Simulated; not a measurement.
# LuB2Co3, r2SCAN: a self-consistent calculation at fixed positions

Program: an electronic-structure code (development build), plane waves with its own PAW datasets. The cell is strained, with displaced atoms. It was generated, and needn't be a real material.

## Input

Lengths are in Å, energies in eV and positions fractional. Keys for the starting density, mixing and convergence are left out.

```yaml
crystal:
  lattice:
    - [5.006645, -0.026157, -0.012625]
    - [-2.525975, 4.172313, 0.131766]
    - [-0.007727, 0.088658, 3.098055]
  atoms:
    - { symbol: Lu, position: [0.055009, 0.053852, 0.968198] }
    - { symbol: B, position: [0.346588, 0.68501, 0.96979] }
    - { symbol: B, position: [0.70201, 0.364485, 0.953489] }
    - { symbol: Co, position: [0.494829, 0.994485, 0.509486] }
    - { symbol: Co, position: [0.492663, 0.503198, 0.471985] }
    - { symbol: Co, position: [0.083535, 0.527648, 0.441147] }
kpoints:
  mp_grid: { grid: [4, 4, 6], shift: [0.0, 0.5, 0.5] }
magnetization:
  spin_polarized: false
scf:
  occupations: { method: fermi_dirac }
  lower_state_search: "off"
hamiltonian:
  pseudopotentials: { kind: paw }
  xc: r2scan
basis:
  ecutwfc: 500
```

## Result

- Free energy: -30452.1065 eV per cell, -5075.3511 eV per atom (its zero depends on the PAW datasets)
- Energy extrapolated to zero smearing: -30452.0392 eV per cell
- Valence electrons: 82
- k-points at the start of the run: 48
- Spin: not polarised

Electrons near each atom are the smooth valence density's integral over a sphere (radii in Å: Lu 1.40, B 1.15, Co 1.39). The spheres may overlap, only waves up to 11 Å⁻¹ are summed, and the values aren't ionic charges.

| Atom | Electrons |
|---|---|
| Lu 1 | 23.15 |
| B 2 | 3.48 |
| B 3 | 2.80 |
| Co 4 | 17.61 |
| Co 5 | 17.62 |
| Co 6 | 17.89 |

Long-wave Fourier components of the smooth valence density, as its integral over the cell times exp(-iG·r), in electrons:

| h k l | d, Å | Re | Im |
|---|---|---|---|
| 1 -1 0 | 4.308 | 4.51 | 5.89 |
| 1 0 0 | 4.268 | 0.86 | -15.1 |
| 0 1 0 | 4.154 | 2.66 | -3.07 |
| 0 0 1 | 3.094 | -17.5 | -1.93 |
| 1 -1 -1 | 2.555 | 22.7 | -8.56 |
| 0 1 1 | 2.554 | 25.5 | 2.20 |
| 1 0 1 | 2.537 | 25.6 | 1.60 |
| 2 -1 0 | 2.503 | 8.98 | 2.30 |
| 1 0 -1 | 2.474 | 27.7 | 0.88 |
| 1 -1 1 | 2.473 | 25.5 | -0.51 |
| 1 -2 0 | 2.434 | 4.53 | 2.66 |
| 0 1 -1 | 2.414 | 21.1 | -16.2 |
| 1 1 0 | 2.413 | 4.64 | -3.19 |
| 2 -2 0 | 2.154 | 40.8 | -5.57 |

This state isn't known to be the ground state.
